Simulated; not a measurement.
# TbSi2Ru2, r2SCAN: a self-consistent calculation at fixed positions

Program: an electronic-structure code (development build), plane waves with its own PAW datasets. The cell is a known structure type with other elements put in, at an estimated volume. It was generated, and needn't be a real material.

## Input

Lengths are in Å, energies in eV and positions fractional. Keys for the starting density, mixing and convergence are left out.

```yaml
crystal:
  lattice:
    - [0.0, 4.195511, 0.0]
    - [4.195511, 0.0, 0.0]
    - [2.097755, 2.097755, -4.794956]
  atoms:
    - { symbol: Tb, position: [0.0, 0.0, 0.0] }
    - { symbol: Si, position: [0.375, 0.375, 0.25] }
    - { symbol: Si, position: [0.625, 0.625, 0.75] }
    - { symbol: Ru, position: [0.75, 0.25, 0.5] }
    - { symbol: Ru, position: [0.25, 0.75, 0.5] }
kpoints:
  mp_grid: { grid: [5, 5, 4], shift: [0.0, 0.0, 0.5] }
magnetization:
  spin_polarized: false
scf:
  occupations: { method: fermi_dirac, width: 0.0814 }
  lower_state_search: standard
hamiltonian:
  pseudopotentials: { kind: paw }
  xc: r2scan
basis:
  ecutwfc: 500
```

## Result

- Free energy: -23015.3592 eV per cell, -4603.0718 eV per atom (its zero depends on the PAW datasets)
- Energy extrapolated to zero smearing: -23015.3025 eV per cell
- Valence electrons: 59
- k-points at the start of the run: 30
- Spin: not polarised

Electrons near each atom are the smooth valence density's integral over a sphere (radii in Å: Tb 1.40, Si 1.40, Ru 1.40). The spheres may overlap, only waves up to 11 Å⁻¹ are summed, and the values aren't ionic charges.

| Atom | Electrons |
|---|---|
| Tb 1 | 16.75 |
| Si 2 | 3.91 |
| Si 3 | 3.91 |
| Ru 4 | 15.40 |
| Ru 5 | 15.40 |

Long-wave Fourier components of the smooth valence density, as its integral over the cell times exp(-iG·r), in electrons:

| h k l | d, Å | Re | Im |
|---|---|---|---|
| 0 0 1 | 4.795 | -11.0 | 0.00 |
| 0 1 0 | 3.844 | 11.0 | 0.00 |
| 0 1 1 | 3.844 | 11.0 | 0.00 |
| 1 0 0 | 3.844 | 11.0 | 0.00 |
| 1 0 1 | 3.844 | 11.0 | 0.00 |
| 1 1 1 | 2.967 | -5.61 | 0.00 |
| 1 -1 0 | 2.967 | -5.62 | 0.00 |
| 0 1 2 | 2.543 | 10.9 | 0.00 |
| 0 1 -1 | 2.543 | 10.9 | 0.00 |
| 1 0 2 | 2.543 | 10.9 | 0.00 |
| 1 0 -1 | 2.543 | 10.9 | 0.00 |
| 1 1 0 | 2.523 | 26.0 | 0.00 |
| 1 1 2 | 2.523 | 26.0 | 0.00 |
| 1 -1 1 | 2.523 | 26.0 | 0.00 |

This state isn't known to be the ground state.
